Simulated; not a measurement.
# Li4Be2Si2O7, r2SCAN: a self-consistent calculation at fixed positions

Program: an electronic-structure code (development build), plane waves with its own PAW datasets. The cell is a crystal's, with a point defect. It was generated, and needn't be a real material.

## Input

Lengths are in Å, energies in eV and positions fractional. Keys for the starting density, mixing and convergence are left out.

```yaml
crystal:
  lattice:
    - [4.718594, 0.05817, -0.008364]
    - [0.061526, 4.907703, -0.00486]
    - [-0.046556, -0.006457, 6.162433]
  atoms:
    - { symbol: Li, position: [0.997413, 0.149098, 0.571446] }
    - { symbol: Li, position: [0.518035, 0.849219, 0.052575] }
    - { symbol: Li, position: [0.508513, 0.321908, 0.739726] }
    - { symbol: Li, position: [0.007669, 0.653171, 0.229415] }
    - { symbol: Be, position: [0.518816, 0.330144, 0.243936] }
    - { symbol: Be, position: [0.008301, 0.647383, 0.74908] }
    - { symbol: Si, position: [0.014499, 0.178304, 0.993565] }
    - { symbol: Si, position: [0.513622, 0.813765, 0.493708] }
    - { symbol: O, position: [0.351073, 0.168795, 0.040459] }
    - { symbol: O, position: [0.856178, 0.848422, 0.534734] }
    - { symbol: O, position: [0.915935, 0.848352, 0.951808] }
    - { symbol: O, position: [0.431697, 0.642941, 0.232414] }
    - { symbol: O, position: [0.918581, 0.369588, 0.733458] }
    - { symbol: O, position: [0.8426, 0.347465, 0.215107] }
    - { symbol: O, position: [0.344122, 0.662686, 0.708028] }
kpoints:
  mp_grid: { grid: [4, 4, 3], shift: [0.0, 0.5, 0.0] }
magnetization:
  spin_polarized: false
scf:
  occupations: { method: fermi_dirac }
  lower_state_search: "off"
hamiltonian:
  pseudopotentials: { kind: paw }
  xc: r2scan
basis:
  ecutwfc: 500
```

## Result

- Free energy: -6280.7706 eV per cell, -418.7180 eV per atom (its zero depends on the PAW datasets)
- Energy extrapolated to zero smearing: -6280.7706 eV per cell
- Valence electrons: 66
- k-points at the start of the run: 24
- Spin: not polarised

Electrons near each atom are the smooth valence density's integral over a sphere (radii in Å: Li 1.40, Be 1.31, Si 1.40, O 0.95). The spheres may overlap, only waves up to 11 Å⁻¹ are summed, and the values aren't ionic charges.

| Atom | Electrons |
|---|---|
| Li 1 | 5.57 |
| Li 2 | 5.18 |
| Li 3 | 3.51 |
| Li 4 | 4.02 |
| Be 5 | 4.07 |
| Be 6 | 5.01 |
| Si 7 | 5.62 |
| Si 8 | 5.04 |
| O 9 | 5.94 |
| O 10 | 5.91 |
| O 11 | 5.87 |
| O 12 | 5.89 |
| O 13 | 5.94 |
| O 14 | 5.87 |
| O 15 | 5.87 |

Long-wave Fourier components of the smooth valence density, as its integral over the cell times exp(-iG·r), in electrons:

| h k l | d, Å | Re | Im |
|---|---|---|---|
| 0 0 1 | 6.162 | 5.29 | 1.71 |
| 0 1 0 | 4.907 | -2.95 | 4.53 |
| 1 0 0 | 4.717 | 4.42 | 3.34 |
| 0 1 -1 | 3.842 | 2.40 | -6.06 |
| 0 1 1 | 3.835 | 1.92 | -3.71 |
| 1 0 -1 | 3.763 | -2.78 | -9.37 |
| 1 0 1 | 3.729 | -0.93 | 1.55 |
| 1 1 0 | 3.444 | 3.56 | -2.43 |
| 1 -1 0 | 3.359 | 0.58 | 4.75 |
| 0 0 2 | 3.081 | -5.26 | -11.2 |
| 1 1 -1 | 3.017 | -0.77 | -0.95 |
| 1 1 1 | 2.996 | -8.15 | 0.92 |
| 1 -1 -1 | 2.956 | 1.85 | -7.42 |
| 1 -1 1 | 2.943 | -1.28 | -5.11 |

This state isn't known to be the ground state.
